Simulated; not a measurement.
# Fe2O6Ba2, PBE: a self-consistent calculation at fixed positions

Program: an electronic-structure code (development build), plane waves with its own PAW datasets. The cell matches entry 4124844 of the Crystallography Open Database, at 1.048 times its volume per atom.

## Input

Lengths are in Å, energies in eV and positions fractional. Keys for the starting density, mixing and convergence are left out.

```yaml
crystal:
  lattice:
    - [4.08293889, 0.0, 0.0]
    - [0.0, 8.16587778, 0.0]
    - [0.0, 0.0, 4.08293889]
  atoms:
    - { symbol: Fe, position: [0.5, 0.25, 0.5] }
    - { symbol: Fe, position: [0.5, 0.75, 0.5] }
    - { symbol: O, position: [0.5, 0.25, 0.0] }
    - { symbol: O, position: [0.5, 0.75, 0.0] }
    - { symbol: O, position: [0.0, 0.25, 0.5] }
    - { symbol: O, position: [0.0, 0.75, 0.5] }
    - { symbol: O, position: [0.5, 0.0, 0.5] }
    - { symbol: O, position: [0.5, 0.5, 0.5] }
    - { symbol: Ba, position: [0.0, 0.0, 0.0] }
    - { symbol: Ba, position: [0.0, 0.5, 0.0] }
kpoints:
  mp_grid: { grid: [5, 3, 5], shift: [0.5, 0.5, 0.5] }
magnetization:
  spin_polarized: true
scf:
  occupations: { method: fermi_dirac }
hamiltonian:
  pseudopotentials: { kind: paw }
  xc: pbe
basis:
  ecutwfc: 420
```

## Result

- Free energy: -24268.5646 eV per cell, -2426.8565 eV per atom (its zero depends on the PAW datasets)
- Energy extrapolated to zero smearing: -24268.5213 eV per cell
- Valence electrons: 88
- k-points at the start of the run: 12
- Spin: collinear
- Total spin moment of the cell: about 7.8 μB

Electrons near each atom are the smooth valence density's integral over a sphere (radii in Å: Fe 1.40, O 0.95, Ba 1.40). The spheres may overlap, only waves up to 11 Å⁻¹ are summed, and the values aren't ionic charges. The spin moments are the program's own, from other spheres that don't overlap.

| Atom | Electrons | Spin moment, μB |
|---|---|---|
| Fe 1 | 15.71 | 3.05 |
| Fe 2 | 15.71 | 3.05 |
| O 3 | 5.57 | 0.18 |
| O 4 | 5.57 | 0.18 |
| O 5 | 5.57 | 0.18 |
| O 6 | 5.57 | 0.18 |
| O 7 | 5.57 | 0.17 |
| O 8 | 5.57 | 0.17 |
| Ba 9 | 7.39 | 0.01 |
| Ba 10 | 7.39 | 0.01 |

Long-wave Fourier components of the smooth valence density, as its integral over the cell times exp(-iG·r), in electrons:

| h k l | d, Å | Re | Im |
|---|---|---|---|
| 0 0 1 | 4.083 | -25.2 | 0.00 |
| 0 2 0 | 4.083 | -25.2 | 0.00 |
| 1 0 0 | 4.083 | -25.2 | 0.00 |
| 0 2 1 | 2.887 | 19.5 | 0.00 |
| 0 2 -1 | 2.887 | 19.5 | 0.00 |
| 1 0 1 | 2.887 | 19.5 | 0.00 |
| 1 0 -1 | 2.887 | 19.5 | 0.00 |
| 1 2 0 | 2.887 | 19.5 | 0.00 |
| 1 -2 0 | 2.887 | 19.5 | 0.00 |
| 1 2 1 | 2.357 | 6.62 | 0.00 |
| 1 2 -1 | 2.357 | 6.62 | 0.00 |
| 1 -2 1 | 2.357 | 6.62 | 0.00 |
| 1 -2 -1 | 2.357 | 6.62 | 0.00 |
| 0 0 2 | 2.042 | 37.5 | 0.00 |

This state isn't known to be the ground state.
